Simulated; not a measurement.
# Ga2Hf4, a composed functional: a self-consistent calculation at fixed positions

Program: an electronic-structure code (development build), plane waves with its own PAW datasets. The cell is strained, with displaced atoms. It was generated, and needn't be a real material.

## Input

Lengths are in Å, energies in eV and positions fractional. Keys for the starting density, mixing and convergence are left out.

```yaml
crystal:
  lattice:
    - [0.038433, -0.073902, 5.362416]
    - [3.693463, -3.462342, 2.752187]
    - [3.35152, 3.158832, -2.703619]
  atoms:
    - { symbol: Ga, position: [0.28044, 0.989271, 0.03386] }
    - { symbol: Ga, position: [0.774952, 0.994848, 0.012548] }
    - { symbol: Hf, position: [0.655804, 0.526658, 0.803066] }
    - { symbol: Hf, position: [0.136859, 0.191197, 0.521002] }
    - { symbol: Hf, position: [0.371145, 0.500354, 0.192447] }
    - { symbol: Hf, position: [0.843573, 0.834873, 0.503729] }
kpoints:
  mp_grid: { grid: [3, 2, 3], shift: [0, 0, 0] }
magnetization:
  spin_polarized: false
scf:
  occupations: { method: fermi_dirac }
hamiltonian:
  pseudopotentials: { kind: paw }
  xc:
    exchange: pbe
    correlation: pbe
    exx: { coeff: 0.387, omega: 0.301 }
basis:
  ecutwfc: 420
```

## Result

The hybrid ran on the mesh above. Its free energy and density were then corrected to a 5×4×4 mesh, by adding the change that a PBE run showed between the two meshes.

- Free energy: -70456.7785 eV per cell, -11742.7964 eV per atom (its zero depends on the PAW datasets)
- Valence electrons: 130
- k-points at the start of the run: 10
- Spin: not polarised

Electrons near each atom are the smooth valence density's integral over a sphere (radii in Å: Ga 1.40, Hf 1.40). The spheres may overlap, only waves up to 11 Å⁻¹ are summed, and the values aren't ionic charges.

| Atom | Electrons |
|---|---|
| Ga 1 | 12.46 |
| Ga 2 | 12.41 |
| Hf 3 | 23.82 |
| Hf 4 | 23.80 |
| Hf 5 | 23.85 |
| Hf 6 | 23.87 |

Long-wave Fourier components of the smooth valence density, as its integral over the cell times exp(-iG·r), in electrons:

| h k l | d, Å | Re | Im |
|---|---|---|---|
| 0 1 0 | 5.008 | -2.21 | 3.30 |
| 0 0 1 | 4.582 | -6.53 | 0.34 |
| 1 1 0 | 4.286 | 4.14 | -3.58 |
| 1 0 -1 | 4.236 | -4.11 | -5.99 |
| 1 1 -1 | 4.199 | -5.83 | 5.47 |
| 1 0 0 | 4.088 | -1.18 | 3.81 |
| 0 1 1 | 3.511 | -10.7 | 1.58 |
| 0 1 -1 | 3.263 | -8.53 | 4.77 |
| 1 2 0 | 2.787 | -47.9 | 7.34 |
| 1 -1 -1 | 2.727 | -44.4 | -6.67 |
| 1 2 -1 | 2.697 | 53.6 | -6.24 |
| 2 1 -1 | 2.680 | 44.4 | -2.14 |
| 1 -1 0 | 2.626 | 51.4 | 4.49 |
| 1 0 -2 | 2.609 | 53.3 | 1.42 |

This state isn't known to be the ground state.
